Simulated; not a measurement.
# SmGe3, r2SCAN: a self-consistent calculation at fixed positions

Program: an electronic-structure code (development build), plane waves with its own PAW datasets. The cell is a known structure type with other elements put in, at an estimated volume. It was generated, and needn't be a real material.

## Input

Lengths are in Å, energies in eV and positions fractional. Keys for the starting density, mixing and convergence are left out.

```yaml
crystal:
  lattice:
    - [4.225935, 0.0, 0.0]
    - [0.0, 4.225935, 0.0]
    - [0.0, 0.0, 4.225935]
  atoms:
    - { symbol: Sm, position: [0.0, 0.0, 0.0] }
    - { symbol: Ge, position: [0.0, 0.5, 0.5] }
    - { symbol: Ge, position: [0.5, 0.0, 0.5] }
    - { symbol: Ge, position: [0.5, 0.5, 0.0] }
kpoints:
  mp_grid: { grid: [4, 4, 4], shift: [0.0, 0.0, 0.0] }
magnetization:
  spin_polarized: false
scf:
  occupations: { method: fermi_dirac }
  lower_state_search: standard
hamiltonian:
  pseudopotentials: { kind: paw }
  xc: r2scan
basis:
  ecutwfc: 500
```

## Result

- Free energy: -21163.5866 eV per cell, -5290.8967 eV per atom (its zero depends on the PAW datasets)
- Energy extrapolated to zero smearing: -21163.5391 eV per cell
- Valence electrons: 58
- k-points at the start of the run: 36 (the crystal's symmetry wasn't imposed)
- Spin: not polarised

Electrons near each atom are the smooth valence density's integral over a sphere (radii in Å: Sm 1.40, Ge 1.40). The spheres may overlap, only waves up to 11 Å⁻¹ are summed, and the values aren't ionic charges.

| Atom | Electrons |
|---|---|
| Sm 1 | 13.79 |
| Ge 2 | 12.89 |
| Ge 3 | 12.89 |
| Ge 4 | 12.89 |

Long-wave Fourier components of the smooth valence density, as the integral over the cell of the density times exp(-iG·r), in electrons:

| h k l | d, Å | Re | Im |
|---|---|---|---|
| 0 0 1 | 4.226 | 0.03 | 0.00 |
| 0 1 0 | 4.226 | 0.03 | 0.00 |
| 1 0 0 | 4.226 | 0.03 | 0.00 |
| 0 1 1 | 2.988 | -1.08 | 0.00 |
| 0 1 -1 | 2.988 | -1.08 | 0.00 |
| 1 0 1 | 2.988 | -1.08 | 0.00 |
| 1 0 -1 | 2.988 | -1.08 | 0.00 |
| 1 1 0 | 2.988 | -1.08 | 0.00 |
| 1 -1 0 | 2.988 | -1.08 | 0.00 |
| 1 1 1 | 2.440 | 32.2 | 0.00 |
| 1 1 -1 | 2.440 | 32.2 | 0.00 |
| 1 -1 1 | 2.440 | 32.2 | 0.00 |
| 1 -1 -1 | 2.440 | 32.2 | 0.00 |
| 0 0 2 | 2.113 | 28.3 | 0.00 |

This state isn't known to be the ground state. Spin polarisation was switched off, and a magnetic state may lie much lower.
